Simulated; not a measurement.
# Rh6CaAs4, PBE: a self-consistent calculation at fixed positions

Program: an electronic-structure code (development build), plane waves with its own PAW datasets. The cell is strained, with displaced atoms. It was generated, and needn't be a real material.

## Input

Lengths are in Å, energies in eV and positions fractional. Keys for the starting density, mixing and convergence are left out.

```yaml
crystal:
  lattice:
    - [7.302174, 0.036379, -0.130521]
    - [-3.619582, 6.032249, 0.104514]
    - [-0.068061, 0.023636, 3.661972]
  atoms:
    - { symbol: Rh, position: [0.499743, 0.455153, 0.999211] }
    - { symbol: Rh, position: [0.932434, 0.469414, 0.046452] }
    - { symbol: Rh, position: [0.516129, 0.070225, 0.048087] }
    - { symbol: Ca, position: [0.015513, 0.981646, 0.973617] }
    - { symbol: As, position: [0.816011, 0.194059, 0.457571] }
    - { symbol: As, position: [0.347993, 0.180113, 0.468205] }
    - { symbol: As, position: [0.785389, 0.599422, 0.495016] }
    - { symbol: As, position: [0.337142, 0.649623, 0.051138] }
    - { symbol: Rh, position: [0.235282, 0.797514, 0.564977] }
    - { symbol: Rh, position: [0.585987, 0.796823, 0.467015] }
    - { symbol: Rh, position: [0.138125, 0.341861, 0.57157] }
kpoints:
  mp_grid: { grid: [3, 3, 5], shift: [0.0, 0.0, 0.5] }
magnetization:
  spin_polarized: false
scf:
  occupations: { method: fermi_dirac }
  lower_state_search: "off"
hamiltonian:
  pseudopotentials: { kind: paw }
  xc: pbe
basis:
  ecutwfc: 420
```

## Result

- Free energy: -59661.4871 eV per cell, -5423.7716 eV per atom (its zero depends on the PAW datasets)
- Energy extrapolated to zero smearing: -59661.4096 eV per cell
- Valence electrons: 172
- k-points at the start of the run: 23
- Spin: not polarised

Electrons near each atom are the smooth valence density's integral over a sphere (radii in Å: Rh 1.40, Ca 1.40, As 1.40). The spheres may overlap, only waves up to 11 Å⁻¹ are summed, and the values aren't ionic charges.

| Atom | Electrons |
|---|---|
| Rh 1 | 16.72 |
| Rh 2 | 16.63 |
| Rh 3 | 16.59 |
| Ca 4 | 8.74 |
| As 5 | 15.15 |
| As 6 | 14.74 |
| As 7 | 14.39 |
| As 8 | 15.21 |
| Rh 9 | 16.68 |
| Rh 10 | 16.79 |
| Rh 11 | 16.93 |

Long-wave Fourier components of the smooth valence density, as its integral over the cell times exp(-iG·r), in electrons:

| h k l | d, Å | Re | Im |
|---|---|---|---|
| 1 0 0 | 6.279 | -16.1 | -8.98 |
| 1 -1 0 | 6.220 | -15.1 | 6.58 |
| 0 1 0 | 6.050 | -15.1 | -2.39 |
| 0 0 1 | 3.660 | -14.6 | -7.48 |
| 2 -1 0 | 3.649 | -5.96 | 1.06 |
| 1 1 0 | 3.546 | -8.54 | -14.7 |
| 1 -2 0 | 3.514 | -5.58 | 1.99 |
| 1 -1 -1 | 3.208 | -6.32 | -12.5 |
| 1 0 -1 | 3.196 | -19.6 | -10.8 |
| 0 1 1 | 3.150 | -13.4 | -0.96 |
| 2 0 0 | 3.139 | 3.24 | 13.1 |
| 1 0 1 | 3.129 | -0.53 | 6.36 |
| 0 1 -1 | 3.113 | -10.0 | 0.15 |
| 2 -2 0 | 3.110 | 2.75 | -10.9 |

This state isn't known to be the ground state.
